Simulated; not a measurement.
# TiC, a composed functional: a self-consistent calculation at fixed positions

Program: an electronic-structure code (development build), plane waves with its own PAW datasets. The cell matches entry 9008747 of the Crystallography Open Database, at 0.980 times its volume per atom.

## Input

Lengths are in Å, energies in eV and positions fractional. Keys for the starting density, mixing and convergence are left out.

```yaml
crystal:
  lattice:
    - [0.0, 2.1449983, 2.1449983]
    - [2.1449983, 0.0, 2.1449983]
    - [2.1449983, 2.1449983, 0.0]
  atoms:
    - { symbol: Ti, position: [0.0, 0.0, 0.0], spin: 1.0 }
    - { symbol: C, position: [0.5, 0.5, 0.5] }
kpoints:
  mp_grid: { grid: [4, 4, 4], shift: [0, 0, 0] }
magnetization:
  spin_polarized: true
scf:
  occupations: { method: fermi_dirac }
hamiltonian:
  pseudopotentials: { kind: paw }
  xc: { exchange: pbe, correlation: pbe, exx: { coeff: 0.066 } }
basis:
  ecutwfc: 420
```

## Result

The hybrid ran on the mesh above. Its free energy and density were then corrected to a 7×7×7 mesh, by adding the change that a PBE run showed between the two meshes.

- Free energy: -2752.1982 eV per cell, -1376.0991 eV per atom (its zero depends on the PAW datasets)
- Valence electrons: 16
- k-points at the start of the run: 8
- Spin: collinear, with every site's spin moment under 0.01 μB

Electrons near each atom are the smooth valence density's integral over a sphere (radii in Å: Ti 1.40, C 1.06). The spheres may overlap, only waves up to 11 Å⁻¹ are summed, and the values aren't ionic charges.

| Atom | Electrons |
|---|---|
| Ti 1 | 11.62 |
| C 2 | 3.97 |

Long-wave Fourier components of the smooth valence density, as its integral over the cell times exp(-iG·r), in electrons:

| h k l | d, Å | Re | Im |
|---|---|---|---|
| 0 0 1 | 2.477 | 4.23 | 0.00 |
| 0 1 0 | 2.477 | 4.23 | 0.00 |
| 1 0 0 | 2.477 | 4.23 | 0.00 |
| 1 1 1 | 2.477 | 4.23 | 0.00 |
| 0 1 1 | 2.145 | 6.66 | 0.00 |
| 1 0 1 | 2.145 | 6.66 | 0.00 |
| 1 1 0 | 2.145 | 6.66 | 0.00 |
| 0 1 -1 | 1.517 | 3.50 | 0.00 |
| 1 0 -1 | 1.517 | 3.50 | 0.00 |
| 1 1 2 | 1.517 | 3.50 | 0.00 |
| 1 2 1 | 1.517 | 3.50 | 0.00 |
| 1 -1 0 | 1.517 | 3.50 | 0.00 |
| 2 1 1 | 1.517 | 3.50 | 0.00 |
| 0 1 2 | 1.294 | 1.90 | 0.00 |

This state isn't known to be the ground state.
